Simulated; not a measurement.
# Pb2Y2Ag2Te6, PBE: a self-consistent calculation at fixed positions

Program: an electronic-structure code (development build), plane waves with its own PAW datasets. The cell is a known structure type with other elements put in, then strained and with its atoms displaced. It was generated, and needn't be a real material.

## Input

Lengths are in Å, energies in eV and positions fractional. Keys for the starting density, mixing and convergence are left out.

```yaml
crystal:
  lattice:
    - [4.408471, -0.022809, 0.015741]
    - [2.242076, -7.283773, -0.043486]
    - [-0.039855, -0.078376, -11.041603]
  atoms:
    - { symbol: Pb, position: [0.76918, 0.475294, 0.750157] }
    - { symbol: Pb, position: [0.24174, 0.500587, 0.250526] }
    - { symbol: "Y", position: [0.982523, 0.991865, 0.002637] }
    - { symbol: "Y", position: [0.985723, 0.993821, 0.490123] }
    - { symbol: Ag, position: [0.419248, 0.066262, 0.733805] }
    - { symbol: Ag, position: [0.525755, 0.947576, 0.249945] }
    - { symbol: Te, position: [0.362895, 0.283684, 0.953474] }
    - { symbol: Te, position: [0.63539, 0.728516, 0.465341] }
    - { symbol: Te, position: [0.645909, 0.708147, 0.042979] }
    - { symbol: Te, position: [0.374119, 0.250401, 0.547929] }
    - { symbol: Te, position: [0.097256, 0.844803, 0.744179] }
    - { symbol: Te, position: [0.893551, 0.176455, 0.254916] }
kpoints:
  mp_grid: { grid: [4, 3, 2], shift: [0.0, 0.0, 0.0] }
magnetization:
  spin_polarized: false
scf:
  occupations: { method: fermi_dirac }
  lower_state_search: "off"
hamiltonian:
  pseudopotentials: { kind: paw }
  xc: pbe
basis:
  ecutwfc: 420
```

## Result

- Free energy: -88578.2772 eV per cell, -7381.5231 eV per atom (its zero depends on the PAW datasets)
- Energy extrapolated to zero smearing: -88578.2660 eV per cell
- Valence electrons: 184
- k-points at the start of the run: 14
- Spin: not polarised

Electrons near each atom are the smooth valence density's integral over a sphere (radii in Å: Pb 1.40, Y 1.40, Ag 1.40, Te 1.40). The spheres may overlap, only waves up to 11 Å⁻¹ are summed, and the values aren't ionic charges.

| Atom | Electrons |
|---|---|
| Pb 1 | 11.76 |
| Pb 2 | 11.78 |
| Y 3 | 8.81 |
| Y 4 | 8.97 |
| Ag 5 | 18.30 |
| Ag 6 | 18.09 |
| Te 7 | 14.15 |
| Te 8 | 14.19 |
| Te 9 | 14.15 |
| Te 10 | 14.31 |
| Te 11 | 14.27 |
| Te 12 | 14.26 |

Long-wave Fourier components of the smooth valence density, as its integral over the cell times exp(-iG·r), in electrons:

| h k l | d, Å | Re | Im |
|---|---|---|---|
| 0 0 1 | 11.041 | -3.09 | 0.68 |
| 0 1 0 | 7.271 | 32.8 | -3.68 |
| 0 1 1 | 6.113 | -1.51 | 1.47 |
| 0 1 -1 | 6.034 | -11.3 | -0.44 |
| 0 0 2 | 5.520 | -19.2 | -4.09 |
| 0 1 2 | 4.427 | -11.9 | 2.25 |
| 0 1 -2 | 4.367 | -13.4 | 8.04 |
| 1 1 0 | 4.231 | -25.1 | -3.23 |
| 1 0 0 | 4.207 | -24.7 | -2.12 |
| 1 1 -1 | 3.955 | 3.32 | 1.40 |
| 1 1 1 | 3.947 | 1.63 | 0.65 |
| 1 0 -1 | 3.945 | -12.2 | -0.48 |
| 1 0 1 | 3.916 | 15.9 | 1.94 |
| 0 0 3 | 3.680 | 5.65 | 1.60 |

This state isn't known to be the ground state.
